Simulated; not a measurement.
# Ru2Se2, PBE: a self-consistent calculation at fixed positions

Program: an electronic-structure code (development build), plane waves with its own PAW datasets. The cell is a known structure type with other elements put in, then strained and with its atoms displaced. It was generated, and needn't be a real material.

## Input

Lengths are in Å, energies in eV and positions fractional. Keys for the starting density, mixing and convergence are left out.

```yaml
crystal:
  lattice:
    - [1.891528, 3.235934, 0.019527]
    - [-1.896662, 3.238897, -0.033678]
    - [0.077874, -0.011958, 5.58775]
  atoms:
    - { symbol: Ru, position: [0.926249, 0.010852, 0.97698] }
    - { symbol: Ru, position: [0.112001, 0.870114, 0.519332] }
    - { symbol: Se, position: [0.457648, 0.286728, 0.244023] }
    - { symbol: Se, position: [0.680616, 0.636249, 0.749159] }
kpoints:
  mp_grid: { grid: [6, 6, 3], shift: [0.5, 0.0, 0.0] }
magnetization:
  spin_polarized: false
scf:
  occupations: { method: fermi_dirac }
  lower_state_search: "off"
hamiltonian:
  pseudopotentials: { kind: paw }
  xc: pbe
basis:
  ecutwfc: 420
```

## Result

- Free energy: -22694.0076 eV per cell, -5673.5019 eV per atom (its zero depends on the PAW datasets)
- Energy extrapolated to zero smearing: -22693.9497 eV per cell
- Valence electrons: 64
- k-points at the start of the run: 54
- Spin: not polarised

Electrons near each atom are the smooth valence density's integral over a sphere (radii in Å: Ru 1.40, Se 1.40). The spheres may overlap, only waves up to 11 Å⁻¹ are summed, and the values aren't ionic charges.

| Atom | Electrons |
|---|---|
| Ru 1 | 15.57 |
| Ru 2 | 15.34 |
| Se 3 | 15.52 |
| Se 4 | 15.52 |

Long-wave Fourier components of the smooth valence density, as its integral over the cell times exp(-iG·r), in electrons:

| h k l | d, Å | Re | Im |
|---|---|---|---|
| 0 0 1 | 5.586 | 0.40 | 3.63 |
| 0 1 0 | 3.271 | 7.40 | 4.35 |
| 1 0 0 | 3.267 | 1.34 | 5.30 |
| 1 1 0 | 3.237 | 14.7 | 6.17 |
| 0 1 -1 | 2.856 | 21.7 | -5.46 |
| 1 0 1 | 2.847 | -11.3 | 17.7 |
| 1 1 -1 | 2.806 | -19.8 | 4.46 |
| 1 1 1 | 2.796 | 18.4 | 1.38 |
| 1 0 -1 | 2.793 | 12.7 | 2.16 |
| 0 0 2 | 2.793 | -3.15 | -0.51 |
| 0 1 1 | 2.791 | -15.7 | -9.96 |
| 0 1 -2 | 2.152 | 17.1 | 5.05 |
| 1 0 2 | 2.146 | 19.9 | -5.45 |
| 1 1 -2 | 2.119 | 15.4 | 2.22 |

This state isn't known to be the ground state.
